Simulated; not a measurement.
# LaB3Br, r2SCAN: a self-consistent calculation at fixed positions

Program: an electronic-structure code (development build), plane waves with its own PAW datasets. The cell is a crystal's, with a point defect. It was generated, and needn't be a real material.

## Input

Lengths are in Å, energies in eV and positions fractional. Keys for the starting density, mixing and convergence are left out.

```yaml
crystal:
  lattice:
    - [4.247516, -0.013879, 0.066968]
    - [0.282449, 4.201569, -0.114977]
    - [0.362054, 0.153676, 4.330091]
  atoms:
    - { symbol: La, position: [0.995154, 0.999673, 0.995837] }
    - { symbol: B, position: [0.499387, 0.490158, 0.508007] }
    - { symbol: Br, position: [0.575497, 0.576919, 0.12181] }
    - { symbol: B, position: [0.127078, 0.578025, 0.581252] }
    - { symbol: B, position: [0.570406, 0.124291, 0.574218] }
kpoints:
  mp_grid: { grid: [4, 4, 4], shift: [0.0, 0.5, 0.0] }
magnetization:
  spin_polarized: false
scf:
  occupations: { method: fermi_dirac }
  lower_state_search: "off"
hamiltonian:
  pseudopotentials: { kind: paw }
  xc: r2scan
basis:
  ecutwfc: 500
```

## Result

- Free energy: -9521.3789 eV per cell, -1904.2758 eV per atom (its zero depends on the PAW datasets)
- Energy extrapolated to zero smearing: -9521.3340 eV per cell
- Valence electrons: 27
- k-points at the start of the run: 32
- Spin: not polarised

Electrons near each atom are the smooth valence density's integral over a sphere (radii in Å: La 1.40, B 1.15, Br 1.40). The spheres may overlap, only waves up to 11 Å⁻¹ are summed, and the values aren't ionic charges.

| Atom | Electrons |
|---|---|
| La 1 | 8.38 |
| B 2 | 3.73 |
| Br 3 | 6.73 |
| B 4 | 2.73 |
| B 5 | 2.73 |

Long-wave Fourier components of the smooth valence density, as its integral over the cell times exp(-iG·r), in electrons:

| h k l | d, Å | Re | Im |
|---|---|---|---|
| 0 0 1 | 4.327 | 3.88 | -0.75 |
| 1 0 0 | 4.219 | -0.04 | 1.69 |
| 0 1 0 | 4.204 | 0.07 | 1.52 |
| 1 0 1 | 3.181 | 5.46 | 3.46 |
| 1 1 0 | 3.075 | 6.47 | 0.67 |
| 0 1 1 | 3.026 | 4.82 | 3.06 |
| 0 1 -1 | 3.004 | 2.83 | -0.21 |
| 1 -1 0 | 2.889 | 5.25 | -0.02 |
| 1 0 -1 | 2.882 | 2.60 | -0.21 |
| 1 1 1 | 2.603 | 1.11 | -4.04 |
| 1 -1 1 | 2.475 | 4.53 | -1.88 |
| 1 1 -1 | 2.420 | 4.55 | -1.76 |
| 1 -1 -1 | 2.337 | 3.78 | 1.96 |
| 0 0 2 | 2.163 | 3.39 | -2.29 |

This state isn't known to be the ground state.
